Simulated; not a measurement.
# Re2Ga2Si2, r2SCAN +U with spin-orbit coupling: a self-consistent calculation at fixed positions

Program: an electronic-structure code (development build), plane waves with its own PAW datasets. The cell is strained, with displaced atoms. It was generated, and needn't be a real material.

## Input

Lengths are in Å, energies in eV and positions fractional. Keys for the starting density, mixing and convergence are left out.

```yaml
crystal:
  lattice:
    - [3.247118, 0.068465, -0.107863]
    - [0.068465, 3.227244, 0.041069]
    - [-0.271971, 0.103552, 7.999941]
  atoms:
    - { symbol: Re, position: [0.782627, 0.672969, 0.747417] }
    - { symbol: Re, position: [0.198901, 0.331973, 0.277655] }
    - { symbol: Ga, position: [0.211401, 0.25152, 0.952651] }
    - { symbol: Ga, position: [0.736286, 0.74822, 0.079565] }
    - { symbol: Si, position: [0.648028, 0.713585, 0.38312] }
    - { symbol: Si, position: [0.243607, 0.127128, 0.578798] }
kpoints:
  mp_grid: { grid: [6, 6, 3], shift: [0.0, 0.0, 0.0] }
magnetization:
  noncollinear: true
  spin_orbit: true
scf:
  occupations: { method: fermi_dirac, width: 0.0774 }
hamiltonian:
  pseudopotentials: { kind: paw_fr }
  xc: r2scan
  hubbard:
    projectors: all-electron-ortho-atomic
    sites: [{ species: Re, l: d, u_eff: 3.61 }]
basis:
  ecutwfc: 500
```

## Result

- Free energy: -30556.2772 eV per cell, -5092.7129 eV per atom (its zero depends on the PAW datasets)
- Energy extrapolated to zero smearing: -30556.2716 eV per cell
- Valence electrons: 64
- k-points at the start of the run: 56
- Spin: spinor wavefunctions, with every site's spin moment under 0.01 μB

Electrons near each atom are the smooth valence density's integral over a sphere (radii in Å: Re 1.40, Ga 1.40, Si 1.40). The spheres may overlap, only waves up to 11 Å⁻¹ are summed, and the values aren't ionic charges.

| Atom | Electrons |
|---|---|
| Re 1 | 13.73 |
| Re 2 | 14.37 |
| Ga 3 | 12.59 |
| Ga 4 | 12.66 |
| Si 5 | 4.41 |
| Si 6 | 3.65 |

Eigenvalues of the Hubbard occupation matrices (spin and orbital together):

- Re 1 5d: 0.45 0.45 0.53 0.53 0.67 0.67 0.74 0.74 0.77 0.77
- Re 2 5d: 0.47 0.47 0.58 0.58 0.71 0.71 0.76 0.76 0.78 0.78

Long-wave Fourier components of the smooth valence density, as its integral over the cell times exp(-iG·r), in electrons:

| h k l | d, Å | Re | Im |
|---|---|---|---|
| 0 0 1 | 7.984 | 14.3 | -2.68 |
| 0 0 2 | 3.992 | -5.07 | 0.72 |
| 1 0 0 | 3.239 | 5.42 | 0.17 |
| 0 1 0 | 3.224 | -8.32 | 0.43 |
| 1 0 -1 | 3.075 | 9.66 | 0.48 |
| 0 1 1 | 3.019 | -6.33 | 1.17 |
| 0 1 -1 | 2.961 | 6.46 | -0.50 |
| 1 0 1 | 2.933 | -6.36 | 1.61 |
| 0 0 3 | 2.661 | 10.3 | -2.66 |
| 1 0 -2 | 2.603 | -15.3 | -5.06 |
| 0 1 2 | 2.543 | 19.3 | -4.52 |
| 0 1 -2 | 2.475 | -6.58 | -1.41 |
| 1 0 2 | 2.436 | 10.7 | -0.82 |
| 1 1 0 | 2.337 | -27.5 | -3.56 |

This state isn't known to be the ground state.
